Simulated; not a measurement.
# F13I2, a composed functional: a self-consistent calculation at fixed positions

Program: an electronic-structure code (development build), plane waves with its own PAW datasets. The cell is a crystal's, with a point defect. It was generated, and needn't be a real material.

## Input

Lengths are in Å, energies in eV and positions fractional. Keys for the starting density, mixing and convergence are left out.

```yaml
crystal:
  lattice:
    - [-8.774674, -0.072651, 0.038369]
    - [-0.050343, -4.402077, 3.041704]
    - [0.023388, 4.460885, 3.126659]
  atoms:
    - { symbol: F, position: [0.933091, 0.15775, 0.332179] }
    - { symbol: F, position: [0.073458, 0.330946, 0.167527] }
    - { symbol: F, position: [0.429329, 0.845745, 0.674528] }
    - { symbol: I, position: [0.000896, 0.00016, 0.008096] }
    - { symbol: I, position: [0.490065, 0.492108, 0.482927] }
    - { symbol: F, position: [0.161507, 0.911513, 0.156663] }
    - { symbol: F, position: [0.840664, 0.159909, 0.917994] }
    - { symbol: F, position: [0.334845, 0.431813, 0.674157] }
    - { symbol: F, position: [0.660527, 0.653348, 0.418426] }
    - { symbol: F, position: [0.999858, 0.308592, 0.312793] }
    - { symbol: F, position: [0.489834, 0.793913, 0.786389] }
    - { symbol: F, position: [0.880769, 0.929811, 0.263289] }
    - { symbol: F, position: [0.117916, 0.247387, 0.941549] }
    - { symbol: F, position: [0.613267, 0.450287, 0.769946] }
    - { symbol: F, position: [0.387673, 0.752788, 0.442743] }
kpoints:
  mp_grid: { grid: [2, 4, 4], shift: [0.0, 0.5, 0.0] }
magnetization:
  spin_polarized: false
scf:
  occupations: { method: gaussian, width: 0.0103 }
  lower_state_search: "off"
hamiltonian:
  pseudopotentials: { kind: paw }
  xc: { exchange: pbe, correlation: none }
total_charge: 1
basis:
  ecutwfc: 420
```

## Result

- Free energy: -25148.8101 eV per cell, -1676.5873 eV per atom (its zero depends on the PAW datasets)
- Energy extrapolated to zero smearing: -25148.8094 eV per cell
- Valence electrons: 124
- k-points at the start of the run: 16
- Spin: not polarised

Electrons near each atom are the smooth valence density's integral over a sphere (radii in Å: F 0.96, I 1.40). The spheres may overlap, only waves up to 11 Å⁻¹ are summed, and the values aren't ionic charges.

| Atom | Electrons |
|---|---|
| F 1 | 9.10 |
| F 2 | 9.00 |
| F 3 | 9.86 |
| I 4 | 17.90 |
| I 5 | 16.95 |
| F 6 | 6.85 |
| F 7 | 6.81 |
| F 8 | 6.78 |
| F 9 | 6.76 |
| F 10 | 9.71 |
| F 11 | 9.14 |
| F 12 | 7.38 |
| F 13 | 7.50 |
| F 14 | 6.70 |
| F 15 | 7.55 |

Long-wave Fourier components of the smooth valence density, as its integral over the cell times exp(-iG·r), in electrons:

| h k l | d, Å | Re | Im |
|---|---|---|---|
| 1 0 0 | 8.774 | 5.88 | -4.53 |
| 0 0 1 | 5.108 | -2.71 | -6.46 |
| 0 1 0 | 5.017 | 2.51 | -4.51 |
| 0 1 -1 | 4.430 | 36.9 | -5.70 |
| 1 0 -1 | 4.419 | 37.5 | 31.7 |
| 1 0 1 | 4.410 | 43.4 | -34.1 |
| 1 1 0 | 4.387 | 38.7 | -30.9 |
| 2 0 0 | 4.387 | 39.9 | 6.30 |
| 1 -1 0 | 4.324 | 34.4 | 34.2 |
| 1 1 -1 | 3.982 | 2.02 | 3.12 |
| 1 -1 1 | 3.928 | 3.07 | -9.45 |
| 2 0 -1 | 3.332 | 0.17 | -10.7 |
| 2 1 0 | 3.330 | -4.35 | 9.38 |
| 2 0 1 | 3.324 | -5.58 | -19.5 |

This state isn't known to be the ground state.
